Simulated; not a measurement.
# Si4Ag4Rh4, r2SCAN: a self-consistent calculation at fixed positions

Program: an electronic-structure code (development build), plane waves with its own PAW datasets. The cell is a known structure type with other elements put in, at an estimated volume. It was generated, and needn't be a real material.

## Input

Lengths are in Å, energies in eV and positions fractional. Keys for the starting density, mixing and convergence are left out.

```yaml
crystal:
  lattice:
    - [6.500422, 0.0, 0.0]
    - [0.0, 3.82612, 0.0]
    - [0.0, 0.0, 7.452102]
  atoms:
    - { symbol: Si, position: [0.7788, 0.25, 0.6345] }
    - { symbol: Si, position: [0.7212, 0.75, 0.1345] }
    - { symbol: Si, position: [0.2788, 0.25, 0.8655] }
    - { symbol: Si, position: [0.2212, 0.75, 0.3655] }
    - { symbol: Ag, position: [0.0263, 0.25, 0.1728] }
    - { symbol: Ag, position: [0.4737, 0.75, 0.6728] }
    - { symbol: Ag, position: [0.5263, 0.25, 0.3272] }
    - { symbol: Ag, position: [0.9737, 0.75, 0.8272] }
    - { symbol: Rh, position: [0.1473, 0.25, 0.5659] }
    - { symbol: Rh, position: [0.3527, 0.75, 0.0659] }
    - { symbol: Rh, position: [0.6473, 0.25, 0.9341] }
    - { symbol: Rh, position: [0.8527, 0.75, 0.4341] }
kpoints:
  mp_grid: { grid: [3, 5, 3], shift: [0.5, 0.5, 0.5] }
magnetization:
  spin_polarized: false
scf:
  occupations: { method: methfessel_paxton, width: 0.0691 }
  lower_state_search: "off"
hamiltonian:
  pseudopotentials: { kind: paw }
  xc: r2scan
basis:
  ecutwfc: 500
```

## Result

- Free energy: -58637.6875 eV per cell, -4886.4740 eV per atom (its zero depends on the PAW datasets)
- Energy extrapolated to zero smearing: -58637.6879 eV per cell
- Valence electrons: 160
- k-points at the start of the run: 12
- Spin: not polarised

Electrons near each atom are the smooth valence density's integral over a sphere (radii in Å: Si 1.40, Ag 1.40, Rh 1.40). The spheres may overlap, only waves up to 11 Å⁻¹ are summed, and the values aren't ionic charges.

| Atom | Electrons |
|---|---|
| Si 1 | 3.63 |
| Si 2 | 3.63 |
| Si 3 | 3.63 |
| Si 4 | 3.63 |
| Ag 5 | 18.12 |
| Ag 6 | 18.12 |
| Ag 7 | 18.12 |
| Ag 8 | 18.12 |
| Rh 9 | 16.47 |
| Rh 10 | 16.47 |
| Rh 11 | 16.47 |
| Rh 12 | 16.47 |

Long-wave Fourier components of the smooth valence density, as its integral over the cell times exp(-iG·r), in electrons:

| h k l | d, Å | Re | Im |
|---|---|---|---|
| 1 0 1 | 4.899 | -2.81 | 0.00 |
| 1 0 -1 | 4.899 | -2.81 | 0.00 |
| 0 0 2 | 3.726 | 0.46 | 0.00 |
| 0 1 1 | 3.404 | -25.2 | 0.00 |
| 0 1 -1 | 3.404 | 25.2 | 0.00 |
| 2 0 0 | 3.250 | 32.9 | 0.00 |
| 1 0 2 | 3.233 | -29.1 | 0.00 |
| 1 0 -2 | 3.233 | 29.1 | 0.00 |
| 1 1 1 | 3.015 | 24.9 | 0.00 |
| 1 1 -1 | 3.015 | 24.9 | 0.00 |
| 1 -1 1 | 3.015 | -24.9 | 0.00 |
| 1 -1 -1 | 3.015 | -24.9 | 0.00 |
| 2 0 1 | 2.979 | 0.96 | 0.00 |
| 2 0 -1 | 2.979 | -0.96 | 0.00 |

This state isn't known to be the ground state.
